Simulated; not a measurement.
# ThH2, PBE with spin-orbit coupling: a self-consistent calculation at fixed positions

Program: an electronic-structure code (development build), plane waves with its own PAW datasets. The cell matches entry 2310939 of the Crystallography Open Database, at 0.989 times its volume per atom.

## Input

Lengths are in Å, energies in eV and positions fractional. Keys for the starting density, mixing and convergence are left out.

```yaml
crystal:
  lattice:
    - [-2.04222, 2.04222, 2.505455]
    - [2.04222, -2.04222, 2.505455]
    - [2.04222, 2.04222, -2.505455]
  atoms:
    - { symbol: Th, position: [0.0, 0.0, 0.0] }
    - { symbol: H, position: [0.75, 0.25, 0.5] }
    - { symbol: H, position: [0.25, 0.75, 0.5] }
kpoints:
  mp_grid: { grid: [6, 6, 6], shift: [0.5, 0.5, 0.5] }
magnetization:
  noncollinear: true
  spin_orbit: true
scf:
  occupations: { method: fermi_dirac }
hamiltonian:
  pseudopotentials: { kind: paw_fr }
  xc: pbe
basis:
  ecutwfc: 420
```

## Result

- Free energy: -13340.1625 eV per cell, -4446.7208 eV per atom (its zero depends on the PAW datasets)
- Energy extrapolated to zero smearing: -13340.1419 eV per cell
- Valence electrons: 14
- k-points at the start of the run: 216 (the crystal's symmetry wasn't imposed)
- Spin: spinor wavefunctions, with every site's spin moment under 0.01 μB

Electrons near each atom are the smooth valence density's integral over a sphere (radii in Å: Th 1.40, H 0.66). The spheres may overlap, only waves up to 11 Å⁻¹ are summed, and the values aren't ionic charges.

| Atom | Electrons |
|---|---|
| Th 1 | 8.50 |
| H 2 | 0.68 |
| H 3 | 0.68 |

Long-wave Fourier components of the smooth valence density, as its integral over the cell times exp(-iG·r), in electrons:

| h k l | d, Å | Re | Im |
|---|---|---|---|
| 0 1 0 | 3.166 | 4.14 | 0.00 |
| 0 1 -1 | 3.166 | 4.14 | 0.00 |
| 1 0 0 | 3.166 | 4.14 | 0.00 |
| 1 0 -1 | 3.166 | 4.14 | 0.00 |
| 0 0 1 | 2.888 | 2.15 | 0.00 |
| 1 -1 0 | 2.888 | 2.15 | 0.00 |
| 1 1 -1 | 2.506 | 1.30 | 0.00 |
| 1 -1 -1 | 2.042 | 2.16 | 0.00 |
| 1 -1 1 | 2.042 | 2.16 | 0.00 |
| 0 2 -1 | 1.893 | 1.68 | 0.00 |
| 1 1 0 | 1.893 | 1.68 | 0.00 |
| 1 1 -2 | 1.893 | 1.68 | 0.00 |
| 2 0 -1 | 1.893 | 1.68 | 0.00 |
| 0 1 1 | 1.716 | 0.33 | 0.00 |

This state isn't known to be the ground state.
